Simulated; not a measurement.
# FeAu, r2SCAN: a self-consistent calculation at fixed positions

Program: an electronic-structure code (development build), plane waves with its own PAW datasets. The system is an isolated atom, molecule or cluster in a periodic box.

## Input

Lengths are in Å, energies in eV and positions fractional. Keys for the starting density, mixing and convergence are left out.

```yaml
crystal:
  lattice:
    - [11.667397, 0.0, 0.0]
    - [0.0, 10.873771, 0.0]
    - [0.0, 0.0, 10.143318]
  atoms:
    - { symbol: Fe, position: [0.39949379, 0.436341609, 0.456035222], spin: 4.0 }
    - { symbol: Au, position: [0.60050621, 0.563658391, 0.543964778], spin: 1.0 }
kpoints:
  mp_grid: { grid: [1, 1, 1], shift: [0.0, 0.0, 0.0] }
magnetization:
  spin_polarized: true
scf:
  occupations: { method: gaussian, width: 0.0298 }
hamiltonian:
  pseudopotentials: { kind: paw }
  xc: r2scan
basis:
  ecutwfc: 500
```

## Result

- Free energy: -17643.1256 eV per cell, -8821.5628 eV per atom (its zero depends on the PAW datasets)
- Energy extrapolated to zero smearing: -17643.1256 eV per cell
- Valence electrons: 35
- k-points at the start of the run: 1
- Spin: collinear
- Total spin moment of the cell: about 5.0 μB

Electrons near each atom are the smooth valence density's integral over a sphere (radii in Å: Fe 1.40, Au 1.40). The spheres may overlap, only waves up to 11 Å⁻¹ are summed, and the values aren't ionic charges. The spin moments are the program's own, from other spheres that don't overlap.

| Atom | Electrons | Spin moment, μB |
|---|---|---|
| Fe 1 | 14.58 | 4.01 |
| Au 2 | 17.67 | 0.21 |

Long-wave Fourier components of the smooth valence density, as its integral over the cell times exp(-iG·r), in electrons:

| h k l | d, Å | Re | Im |
|---|---|---|---|
| 1 0 0 | 11.667 | -27.4 | 1.93 |
| 0 1 0 | 10.874 | -31.1 | 1.24 |
| 0 0 1 | 10.143 | -32.2 | 0.85 |
| 1 1 0 | 7.955 | 16.8 | -2.62 |
| 1 -1 0 | 7.955 | 31.8 | -0.66 |
| 1 0 1 | 7.655 | 20.1 | -2.34 |
| 1 0 -1 | 7.655 | 30.4 | -0.99 |
| 0 1 1 | 7.417 | 25.2 | -1.79 |
| 0 1 -1 | 7.417 | 32.1 | -0.34 |
| 1 1 1 | 6.259 | -8.28 | 2.69 |
| 1 1 -1 | 6.259 | -22.9 | 1.79 |
| 1 -1 1 | 6.259 | -27.4 | 1.25 |
| 1 -1 -1 | 6.259 | -31.3 | -0.12 |
| 2 0 0 | 5.834 | 9.47 | -2.50 |

This state isn't known to be the ground state.
